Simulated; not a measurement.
# Hg4Br4S3Cu4, PBE: a self-consistent calculation at fixed positions

Program: an electronic-structure code (development build), plane waves with its own PAW datasets. The cell is a crystal's, with a point defect. It was generated, and needn't be a real material.

## Input

Lengths are in Å, energies in eV and positions fractional. Keys for the starting density, mixing and convergence are left out.

```yaml
crystal:
  lattice:
    - [9.839563, 0.012592, 0.114149]
    - [0.011554, 8.895082, 0.086087]
    - [0.047192, 0.038789, 3.939559]
  atoms:
    - { symbol: Hg, position: [0.244918, 0.229813, 0.554936] }
    - { symbol: Hg, position: [0.74332, 0.772806, 0.502538] }
    - { symbol: Br, position: [0.262186, 0.992217, 0.027492] }
    - { symbol: Br, position: [0.760976, 0.010859, 0.099536] }
    - { symbol: Hg, position: [0.507141, 0.488896, 0.502128] }
    - { symbol: Hg, position: [0.99119, 0.519822, 0.532227] }
    - { symbol: S, position: [0.501079, 0.768049, 0.498643] }
    - { symbol: S, position: [0.981906, 0.753792, 0.476864] }
    - { symbol: S, position: [0.020817, 0.250442, 0.462437] }
    - { symbol: Br, position: [0.267738, 0.533582, 0.971793] }
    - { symbol: Br, position: [0.739208, 0.45314, 0.001848] }
    - { symbol: Cu, position: [0.596131, 0.20018, 0.977905] }
    - { symbol: Cu, position: [0.410406, 0.775169, 0.938075] }
    - { symbol: Cu, position: [0.075905, 0.791173, 0.012037] }
    - { symbol: Cu, position: [0.9414, 0.21184, 0.017839] }
kpoints:
  mp_grid: { grid: [2, 2, 5], shift: [0.0, 0.0, 0.0] }
magnetization:
  spin_polarized: false
scf:
  occupations: { method: fermi_dirac }
  lower_state_search: "off"
hamiltonian:
  pseudopotentials: { kind: paw }
  xc: pbe
basis:
  ecutwfc: 420
```

## Result

- Free energy: -95592.1525 eV per cell, -6372.8102 eV per atom (its zero depends on the PAW datasets)
- Energy extrapolated to zero smearing: -95592.1422 eV per cell
- Valence electrons: 202
- k-points at the start of the run: 12
- Spin: not polarised

Electrons near each atom are the smooth valence density's integral over a sphere (radii in Å: Hg 1.40, Br 1.40, S 1.32, Cu 1.40). The spheres may overlap, only waves up to 11 Å⁻¹ are summed, and the values aren't ionic charges.

| Atom | Electrons |
|---|---|
| Hg 1 | 18.61 |
| Hg 2 | 18.71 |
| Br 3 | 6.14 |
| Br 4 | 6.19 |
| Hg 5 | 18.51 |
| Hg 6 | 18.87 |
| S 7 | 5.77 |
| S 8 | 5.98 |
| S 9 | 5.84 |
| Br 10 | 6.10 |
| Br 11 | 6.07 |
| Cu 12 | 18.10 |
| Cu 13 | 18.99 |
| Cu 14 | 18.68 |
| Cu 15 | 18.84 |

Long-wave Fourier components of the smooth valence density, as its integral over the cell times exp(-iG·r), in electrons:

| h k l | d, Å | Re | Im |
|---|---|---|---|
| 1 0 0 | 9.838 | 6.77 | 0.62 |
| 0 1 0 | 8.894 | -13.7 | 6.30 |
| 1 1 0 | 6.605 | 1.74 | -5.02 |
| 1 -1 0 | 6.590 | 1.74 | 4.41 |
| 2 0 0 | 4.919 | 28.8 | -3.38 |
| 0 2 0 | 4.447 | -52.6 | -3.51 |
| 2 1 0 | 4.308 | -34.4 | 1.32 |
| 2 -1 0 | 4.300 | -18.7 | -7.11 |
| 1 2 0 | 4.056 | -3.54 | 0.11 |
| 1 -2 0 | 4.049 | -10.2 | 6.55 |
| 0 0 1 | 3.938 | 8.91 | 9.90 |
| 1 0 1 | 3.686 | 8.75 | -11.6 |
| 0 1 1 | 3.627 | 37.4 | -10.7 |
| 1 0 -1 | 3.627 | -8.65 | 4.93 |

This state isn't known to be the ground state.
